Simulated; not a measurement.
# Rh4Sm2, PBE: a self-consistent calculation at fixed positions

Program: an electronic-structure code (development build), plane waves with its own PAW datasets. The cell is a known structure type with other elements put in, then strained and with its atoms displaced. It was generated, and needn't be a real material.

## Input

Lengths are in Å, energies in eV and positions fractional. Keys for the starting density, mixing and convergence are left out.

```yaml
crystal:
  lattice:
    - [0.0038, 3.740076, 3.745079]
    - [3.730223, 0.001252, 3.747626]
    - [3.725666, 3.738067, 0.005809]
  atoms:
    - { symbol: Rh, position: [0.632569, 0.647725, 0.59178] }
    - { symbol: Rh, position: [0.098084, 0.660363, 0.607348] }
    - { symbol: Rh, position: [0.624019, 0.61839, 0.119881] }
    - { symbol: Rh, position: [0.628759, 0.138497, 0.604488] }
    - { symbol: Sm, position: [0.992915, 0.010448, 0.984699] }
    - { symbol: Sm, position: [0.27576, 0.2287, 0.23052] }
kpoints:
  mp_grid: { grid: [4, 4, 4], shift: [0.5, 0.0, 0.5] }
magnetization:
  spin_polarized: false
scf:
  occupations: { method: fermi_dirac }
  lower_state_search: "off"
hamiltonian:
  pseudopotentials: { kind: paw }
  xc: pbe
basis:
  ecutwfc: 420
```

## Result

- Free energy: -42095.6112 eV per cell, -7015.9352 eV per atom (its zero depends on the PAW datasets)
- Energy extrapolated to zero smearing: -42094.9153 eV per cell
- Valence electrons: 100
- k-points at the start of the run: 32
- Spin: not polarised

Electrons near each atom are the smooth valence density's integral over a sphere (radii in Å: Rh 1.40, Sm 1.40). The spheres may overlap, only waves up to 11 Å⁻¹ are summed, and the values aren't ionic charges.

| Atom | Electrons |
|---|---|
| Rh 1 | 16.45 |
| Rh 2 | 16.46 |
| Rh 3 | 16.45 |
| Rh 4 | 16.47 |
| Sm 5 | 13.87 |
| Sm 6 | 13.87 |

Long-wave Fourier components of the smooth valence density, as its integral over the cell times exp(-iG·r), in electrons:

| h k l | d, Å | Re | Im |
|---|---|---|---|
| 1 1 1 | 4.318 | -7.29 | -8.01 |
| 0 1 0 | 4.316 | -3.46 | 8.85 |
| 1 0 0 | 4.312 | -7.32 | 10.6 |
| 0 0 1 | 4.309 | -9.79 | 4.44 |
| 1 1 0 | 3.743 | 0.25 | 0.23 |
| 1 0 1 | 3.738 | -0.71 | 1.63 |
| 0 1 1 | 3.726 | -1.70 | -2.28 |
| 2 1 1 | 2.646 | 15.1 | -0.70 |
| 0 1 -1 | 2.644 | 14.0 | -5.58 |
| 1 2 1 | 2.644 | 14.7 | 3.18 |
| 1 -1 0 | 2.639 | 15.3 | -5.03 |
| 1 1 2 | 2.639 | 14.7 | 2.68 |
| 1 0 -1 | 2.638 | 14.2 | -6.65 |
| 2 2 1 | 2.258 | 15.6 | -19.1 |

This state isn't known to be the ground state.
